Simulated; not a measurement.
# S4Sb4I4, PBE: a self-consistent calculation at fixed positions

Program: an electronic-structure code (development build), plane waves with its own PAW datasets. The cell is strained, with displaced atoms. It was generated, and needn't be a real material.

## Input

Lengths are in Å, energies in eV and positions fractional. Keys for the starting density, mixing and convergence are left out.

```yaml
crystal:
  lattice:
    - [8.304473, 0.078834, 0.005489]
    - [0.093731, 10.017539, 0.079947]
    - [0.002642, 0.032358, 4.079656]
  atoms:
    - { symbol: S, position: [0.864058, 0.058341, 0.309839] }
    - { symbol: S, position: [0.152756, 0.949441, 0.7286] }
    - { symbol: S, position: [0.330759, 0.452518, 0.203524] }
    - { symbol: S, position: [0.663492, 0.55087, 0.761488] }
    - { symbol: Sb, position: [0.132554, 0.141502, 0.280523] }
    - { symbol: Sb, position: [0.850851, 0.859626, 0.748708] }
    - { symbol: Sb, position: [0.613012, 0.34956, 0.277767] }
    - { symbol: Sb, position: [0.404726, 0.624816, 0.797152] }
    - { symbol: I, position: [0.512713, 0.866791, 0.284534] }
    - { symbol: I, position: [0.507554, 0.191148, 0.659263] }
    - { symbol: I, position: [0.005086, 0.672115, 0.313249] }
    - { symbol: I, position: [0.989848, 0.314653, 0.730981] }
kpoints:
  mp_grid: { grid: [2, 2, 5], shift: [0.0, 0.0, 0.0] }
magnetization:
  spin_polarized: false
scf:
  occupations: { method: fermi_dirac }
  lower_state_search: "off"
hamiltonian:
  pseudopotentials: { kind: paw }
  xc: pbe
basis:
  ecutwfc: 420
```

## Result

- Free energy: -59598.0797 eV per cell, -4966.5066 eV per atom (its zero depends on the PAW datasets)
- Energy extrapolated to zero smearing: -59598.0713 eV per cell
- Valence electrons: 152
- k-points at the start of the run: 12
- Spin: not polarised

Electrons near each atom are the smooth valence density's integral over a sphere (radii in Å: S 1.32, Sb 1.40, I 1.40). The spheres may overlap, only waves up to 11 Å⁻¹ are summed, and the values aren't ionic charges.

| Atom | Electrons |
|---|---|
| S 1 | 5.33 |
| S 2 | 5.20 |
| S 3 | 5.29 |
| S 4 | 5.38 |
| Sb 5 | 13.02 |
| Sb 6 | 12.82 |
| Sb 7 | 13.14 |
| Sb 8 | 13.07 |
| I 9 | 15.05 |
| I 10 | 15.28 |
| I 11 | 15.08 |
| I 12 | 15.13 |

Long-wave Fourier components of the smooth valence density, as its integral over the cell times exp(-iG·r), in electrons:

| h k l | d, Å | Re | Im |
|---|---|---|---|
| 0 1 0 | 10.015 | 2.19 | -5.21 |
| 1 0 0 | 8.303 | -3.01 | 4.14 |
| 1 1 0 | 6.452 | 3.71 | 2.82 |
| 1 -1 0 | 6.334 | 8.42 | -0.01 |
| 0 2 0 | 5.008 | -22.9 | 2.00 |
| 1 2 0 | 4.324 | -28.2 | -9.25 |
| 1 -2 0 | 4.253 | 18.4 | 1.80 |
| 2 0 0 | 4.152 | 45.6 | -3.51 |
| 0 0 1 | 4.079 | -17.2 | -0.58 |
| 2 1 0 | 3.861 | -26.8 | -5.84 |
| 2 -1 0 | 3.810 | 21.5 | 0.29 |
| 0 1 1 | 3.799 | -3.28 | 1.96 |
| 0 1 -1 | 3.757 | -9.80 | 10.8 |
| 1 0 1 | 3.663 | -5.99 | -2.17 |

This state isn't known to be the ground state.
